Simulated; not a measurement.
# Pt4Hg2Se6, r2SCAN: a self-consistent calculation at fixed positions

Program: an electronic-structure code (development build), plane waves with its own PAW datasets. The cell is strained, with displaced atoms. It was generated, and needn't be a real material.

## Input

Lengths are in Å, energies in eV and positions fractional. Keys for the starting density, mixing and convergence are left out.

```yaml
crystal:
  lattice:
    - [7.327551, -0.165132, -0.00564]
    - [-0.165132, 7.263627, 0.102826]
    - [-0.004065, 0.074107, 5.238816]
  atoms:
    - { symbol: Pt, position: [0.010128, 0.006211, 0.008611] }
    - { symbol: Pt, position: [0.479317, 0.998935, 0.968196] }
    - { symbol: Pt, position: [0.993583, 0.509742, 0.008688] }
    - { symbol: Pt, position: [0.517869, 0.516286, 0.010018] }
    - { symbol: Hg, position: [0.333319, 0.636752, 0.395072] }
    - { symbol: Hg, position: [0.691443, 0.347238, 0.620427] }
    - { symbol: Se, position: [0.831491, 0.194401, 0.245722] }
    - { symbol: Se, position: [0.815195, 0.656065, 0.234912] }
    - { symbol: Se, position: [0.361736, 0.199148, 0.24439] }
    - { symbol: Se, position: [0.17296, 0.809433, 0.787944] }
    - { symbol: Se, position: [0.658858, 0.836344, 0.729152] }
    - { symbol: Se, position: [0.18325, 0.346117, 0.708363] }
kpoints:
  mp_grid: { grid: [3, 3, 4], shift: [0.5, 0.5, 0.0] }
magnetization:
  spin_polarized: false
scf:
  occupations: { method: gaussian, width: 0.0552 }
  lower_state_search: "off"
hamiltonian:
  pseudopotentials: { kind: paw }
  xc: r2scan
basis:
  ecutwfc: 500
```

## Result

- Free energy: -110667.6480 eV per cell, -9222.3040 eV per atom (its zero depends on the PAW datasets)
- Energy extrapolated to zero smearing: -110667.6454 eV per cell
- Valence electrons: 208
- k-points at the start of the run: 19
- Spin: not polarised

Electrons near each atom are the smooth valence density's integral over a sphere (radii in Å: Pt 1.40, Hg 1.40, Se 1.40). The spheres may overlap, only waves up to 11 Å⁻¹ are summed, and the values aren't ionic charges.

| Atom | Electrons |
|---|---|
| Pt 1 | 17.03 |
| Pt 2 | 17.13 |
| Pt 3 | 17.21 |
| Pt 4 | 16.78 |
| Hg 5 | 18.55 |
| Hg 6 | 18.57 |
| Se 7 | 15.10 |
| Se 8 | 15.34 |
| Se 9 | 15.03 |
| Se 10 | 15.14 |
| Se 11 | 15.10 |
| Se 12 | 14.89 |

Long-wave Fourier components of the smooth valence density, as the integral over the cell of the density times exp(-iG·r), in electrons:

| h k l | d, Å | Re | Im |
|---|---|---|---|
| 1 0 0 | 7.322 | -7.04 | 1.54 |
| 0 1 0 | 7.256 | -16.1 | -0.42 |
| 1 -1 0 | 5.274 | -4.81 | -1.08 |
| 0 0 1 | 5.237 | 34.4 | 0.76 |
| 1 1 0 | 5.041 | 6.01 | -3.26 |
| 0 1 1 | 4.305 | 6.10 | 12.7 |
| 1 0 -1 | 4.261 | 4.78 | 1.16 |
| 1 0 1 | 4.258 | 19.0 | -1.92 |
| 0 1 -1 | 4.191 | 25.9 | -0.31 |
| 1 -1 -1 | 3.756 | 12.8 | -5.64 |
| 1 -1 1 | 3.678 | -0.03 | -19.8 |
| 1 1 1 | 3.667 | -13.5 | -8.39 |
| 2 0 0 | 3.661 | -4.46 | 3.76 |
| 0 2 0 | 3.628 | 0.82 | -1.56 |

This state isn't known to be the ground state.
